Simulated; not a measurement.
# Li2GeTeO6, r2SCAN0: a self-consistent calculation at fixed positions

Program: an electronic-structure code (development build), plane waves with its own PAW datasets. The cell is strained, with displaced atoms. It was generated, and needn't be a real material.

## Input

Lengths are in Å, energies in eV and positions fractional. Keys for the starting density, mixing and convergence are left out.

```yaml
crystal:
  lattice:
    - [2.545478, 4.420146, -0.016425]
    - [-2.549987, 4.422749, -0.007341]
    - [-0.007185, -2.960755, 4.912423]
  atoms:
    - { symbol: Li, position: [0.300864, 0.308605, 0.905277] }
    - { symbol: Li, position: [0.036985, 0.022778, 0.094782] }
    - { symbol: Ge, position: [0.506491, 0.501258, 0.522101] }
    - { symbol: Te, position: [0.818365, 0.8317, 0.485411] }
    - { symbol: O, position: [0.863484, 0.618378, 0.729769] }
    - { symbol: O, position: [0.232035, 0.877265, 0.7247] }
    - { symbol: O, position: [0.623979, 0.234205, 0.729957] }
    - { symbol: O, position: [0.100536, 0.464563, 0.282505] }
    - { symbol: O, position: [0.719772, 0.102286, 0.283265] }
    - { symbol: O, position: [0.465609, 0.710932, 0.281606] }
kpoints:
  mp_grid: { grid: [3, 3, 2], shift: [0, 0, 0] }
magnetization:
  spin_polarized: false
scf:
  occupations: { method: fermi_dirac }
hamiltonian:
  pseudopotentials: { kind: paw }
  xc: r2scan0
basis:
  ecutwfc: 500
```

## Result

The hybrid ran on the mesh above. Its free energy and density were then corrected to a 4×4×4 mesh, by adding the change that an r2SCAN run showed between the two meshes.

- Free energy: -15117.1957 eV per cell, -1511.7196 eV per atom (its zero depends on the PAW datasets)
- Valence electrons: 72
- k-points at the start of the run: 10
- Spin: not polarised

Electrons near each atom are the smooth valence density's integral over a sphere (radii in Å: Li 1.40, Ge 1.40, Te 1.40, O 0.95). The spheres may overlap, only waves up to 11 Å⁻¹ are summed, and the values aren't ionic charges.

| Atom | Electrons |
|---|---|
| Li 1 | 2.85 |
| Li 2 | 2.84 |
| Ge 3 | 14.03 |
| Te 4 | 15.13 |
| O 5 | 5.78 |
| O 6 | 5.77 |
| O 7 | 5.81 |
| O 8 | 5.79 |
| O 9 | 5.80 |
| O 10 | 5.83 |

Long-wave Fourier components of the smooth valence density, as its integral over the cell times exp(-iG·r), in electrons:

| h k l | d, Å | Re | Im |
|---|---|---|---|
| 0 0 1 | 4.904 | -25.4 | 0.70 |
| 1 1 -1 | 4.241 | -5.88 | -10.9 |
| 0 1 0 | 4.231 | -5.78 | 10.5 |
| 1 0 0 | 4.220 | -6.36 | 11.6 |
| 1 0 -1 | 3.794 | 7.18 | -11.2 |
| 0 1 -1 | 3.786 | 5.87 | -10.6 |
| 1 1 0 | 3.781 | 6.42 | 10.8 |
| 1 1 -2 | 2.835 | 6.35 | 11.9 |
| 0 1 1 | 2.827 | 6.47 | -10.4 |
| 1 0 1 | 2.817 | 6.78 | -11.3 |
| 1 2 -1 | 2.553 | 8.39 | 0.53 |
| 2 1 -1 | 2.550 | 8.11 | 0.76 |
| 1 -1 0 | 2.548 | 8.91 | 0.32 |
| 1 0 -2 | 2.455 | -3.38 | 3.74 |

This state isn't known to be the ground state.
